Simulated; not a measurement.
# Si2Os2Ho, a composed functional: a self-consistent calculation at fixed positions

Program: an electronic-structure code (development build), plane waves with its own PAW datasets. The cell is strained, with displaced atoms. It was generated, and needn't be a real material.

## Input

Lengths are in Å, energies in eV and positions fractional. Keys for the starting density, mixing and convergence are left out.

```yaml
crystal:
  lattice:
    - [0.007406, 4.212678, -0.003747]
    - [4.157312, 0.007406, 0.00527]
    - [2.076183, 2.114433, -4.98279]
  atoms:
    - { symbol: Si, position: [0.415499, 0.44087, 0.204954] }
    - { symbol: Si, position: [0.609236, 0.558946, 0.765518] }
    - { symbol: Os, position: [0.80588, 0.26471, 0.472567] }
    - { symbol: Os, position: [0.283751, 0.753353, 0.500208] }
    - { symbol: Ho, position: [0.994115, 0.990716, 0.997379] }
kpoints:
  mp_grid: { grid: [5, 5, 4], shift: [0.5, 0.0, 0.0] }
magnetization:
  spin_polarized: false
scf:
  occupations: { method: fermi_dirac }
  lower_state_search: "off"
hamiltonian:
  pseudopotentials: { kind: paw }
  xc: { exchange: { rpbe: 0.36, pbe: 0.64 }, correlation: pbe }
basis:
  ecutwfc: 420
```

## Result

- Free energy: -35375.5403 eV per cell, -7075.1081 eV per atom (its zero depends on the PAW datasets)
- Energy extrapolated to zero smearing: -35375.1677 eV per cell
- Valence electrons: 61
- k-points at the start of the run: 51
- Spin: not polarised

Electrons near each atom are the smooth valence density's integral over a sphere (radii in Å: Si 1.40, Os 1.40, Ho 1.40). The spheres may overlap, only waves up to 11 Å⁻¹ are summed, and the values aren't ionic charges.

| Atom | Electrons |
|---|---|
| Si 1 | 3.92 |
| Si 2 | 3.97 |
| Os 3 | 14.89 |
| Os 4 | 14.89 |
| Ho 5 | 18.95 |

Long-wave Fourier components of the smooth valence density, as its integral over the cell times exp(-iG·r), in electrons:

| h k l | d, Å | Re | Im |
|---|---|---|---|
| 0 0 1 | 4.984 | -7.24 | -1.82 |
| 1 0 1 | 3.883 | 13.5 | 0.73 |
| 1 0 0 | 3.878 | 14.2 | 0.40 |
| 0 1 0 | 3.840 | 11.3 | 0.97 |
| 0 1 1 | 3.833 | 12.5 | 0.96 |
| 1 1 1 | 2.964 | -2.06 | 6.10 |
| 1 -1 0 | 2.954 | -1.98 | 3.59 |
| 1 0 2 | 2.611 | 11.3 | 1.14 |
| 1 0 -1 | 2.606 | 10.5 | 1.05 |
| 0 1 -1 | 2.599 | 14.2 | 0.22 |
| 0 1 2 | 2.592 | 15.1 | 1.52 |
| 1 1 0 | 2.548 | 26.6 | -3.88 |
| 1 1 2 | 2.547 | 26.3 | -1.01 |
| 1 -1 1 | 2.544 | 27.2 | -2.14 |

This state isn't known to be the ground state.
